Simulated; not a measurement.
# Th2Te2, a composed functional: a self-consistent calculation at fixed positions

Program: an electronic-structure code (development build), plane waves with its own PAW datasets. The cell is strained, with displaced atoms. It was generated, and needn't be a real material.

## Input

Lengths are in Å, energies in eV and positions fractional. Keys for the starting density, mixing and convergence are left out.

```yaml
crystal:
  lattice:
    - [7.500512, 0.006017, 0.012326]
    - [0.003008, 3.781737, 0.009041]
    - [0.006163, 0.009041, 3.772505]
  atoms:
    - { symbol: Th, position: [0.008915, 0.021498, 0.038421] }
    - { symbol: Th, position: [0.473157, 0.042642, 0.998446] }
    - { symbol: Te, position: [0.240896, 0.508286, 0.512115] }
    - { symbol: Te, position: [0.761393, 0.531651, 0.493384] }
kpoints:
  mp_grid: { grid: [2, 3, 3], shift: [0, 0, 0] }
magnetization:
  spin_polarized: false
scf:
  occupations: { method: fermi_dirac }
hamiltonian:
  pseudopotentials: { kind: paw }
  xc: { preset: r2scan0, exx: 0.073 }
basis:
  ecutwfc: 500
```

## Result

The hybrid ran on the mesh above. Its free energy and density were then corrected to a 3×5×5 mesh, by adding the change that an r2SCAN run showed between the two meshes.

- Free energy: -40481.1202 eV per cell, -10120.2801 eV per atom (its zero depends on the PAW datasets)
- Valence electrons: 56
- k-points at the start of the run: 10
- Spin: not polarised

Electrons near each atom are the smooth valence density's integral over a sphere (radii in Å: Th 1.40, Te 1.40). The spheres may overlap, only waves up to 11 Å⁻¹ are summed, and the values aren't ionic charges.

| Atom | Electrons |
|---|---|
| Th 1 | 8.63 |
| Th 2 | 8.58 |
| Te 3 | 14.43 |
| Te 4 | 14.31 |

Long-wave Fourier components of the smooth valence density, as its integral over the cell times exp(-iG·r), in electrons:

| h k l | d, Å | Re | Im |
|---|---|---|---|
| 1 0 0 | 7.500 | 2.01 | -2.21 |
| 0 1 0 | 3.782 | -11.1 | 0.50 |
| 0 0 1 | 3.772 | -11.3 | -0.94 |
| 2 0 0 | 3.750 | -11.4 | 1.58 |
| 1 1 0 | 3.379 | -2.90 | -0.13 |
| 1 -1 0 | 3.375 | 0.68 | -1.68 |
| 1 0 1 | 3.375 | -0.21 | -2.30 |
| 1 0 -1 | 3.366 | -2.54 | 0.03 |
| 0 1 1 | 2.677 | 22.2 | -4.19 |
| 2 1 0 | 2.665 | 21.9 | -2.79 |
| 0 1 -1 | 2.664 | 22.1 | -2.27 |
| 2 0 1 | 2.664 | 21.9 | -0.55 |
| 2 -1 0 | 2.661 | 21.8 | 3.52 |
| 2 0 -1 | 2.655 | 21.8 | 1.29 |

This state isn't known to be the ground state.
